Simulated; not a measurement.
# Co2P2, PBE: a self-consistent calculation at fixed positions

Program: an electronic-structure code (development build), plane waves with its own PAW datasets. The cell is a known structure type with other elements put in, at an estimated volume. It was generated, and needn't be a real material.

## Input

Lengths are in Å, energies in eV and positions fractional. Keys for the starting density, mixing and convergence are left out.

```yaml
crystal:
  lattice:
    - [2.4868504, 2.4868504, 0.0]
    - [-2.4868504, 2.4868504, 0.0]
    - [0.0, 0.0, 4.97370079]
  atoms:
    - { symbol: Co, position: [0.0, 0.0, 0.0], spin: 4.0 }
    - { symbol: Co, position: [0.5, 0.5, 0.5], spin: -4.0 }
    - { symbol: P, position: [0.0, 0.0, 0.5] }
    - { symbol: P, position: [0.5, 0.5, 0.0] }
kpoints:
  mp_grid: { grid: [5, 5, 4], shift: [0.5, 0.5, 0.5] }
magnetization:
  spin_polarized: true
scf:
  occupations: { method: fermi_dirac }
hamiltonian:
  pseudopotentials: { kind: paw }
  xc: pbe
basis:
  ecutwfc: 420
```

## Result

- Free energy: -11762.9410 eV per cell, -2940.7352 eV per atom (its zero depends on the PAW datasets)
- Energy extrapolated to zero smearing: -11762.8487 eV per cell
- Valence electrons: 44
- k-points at the start of the run: 12
- Spin: collinear
- Total spin moment of the cell: about 0.0 μB

Electrons near each atom are the smooth valence density's integral over a sphere (radii in Å: Co 1.39, P 1.39). The spheres may overlap, only waves up to 11 Å⁻¹ are summed, and the values aren't ionic charges. The spin moments are the program's own, from other spheres that don't overlap.

| Atom | Electrons | Spin moment, μB |
|---|---|---|
| Co 1 | 16.53 | 0.99 |
| Co 2 | 16.53 | -0.99 |
| P 3 | 4.39 | -0.02 |
| P 4 | 4.39 | 0.02 |

Long-wave Fourier components of the smooth valence density, as its integral over the cell times exp(-iG·r), in electrons:

| h k l | d, Å | Re | Im |
|---|---|---|---|
| 0 1 1 | 2.872 | 21.5 | 0.00 |
| 0 1 -1 | 2.872 | 21.5 | 0.00 |
| 1 0 1 | 2.872 | 21.5 | 0.00 |
| 1 0 -1 | 2.872 | 21.5 | 0.00 |
| 1 1 0 | 2.487 | 24.4 | 0.00 |
| 1 -1 0 | 2.487 | 24.4 | 0.00 |
| 0 0 2 | 2.487 | 24.5 | 0.00 |
| 0 2 0 | 1.758 | 17.0 | 0.00 |
| 2 0 0 | 1.758 | 17.0 | 0.00 |
| 1 1 2 | 1.758 | 17.0 | 0.00 |
| 1 1 -2 | 1.758 | 17.0 | 0.00 |
| 1 -1 2 | 1.758 | 17.0 | 0.00 |
| 1 -1 -2 | 1.758 | 17.0 | 0.00 |
| 1 2 1 | 1.500 | 14.6 | 0.00 |

This state isn't known to be the ground state.
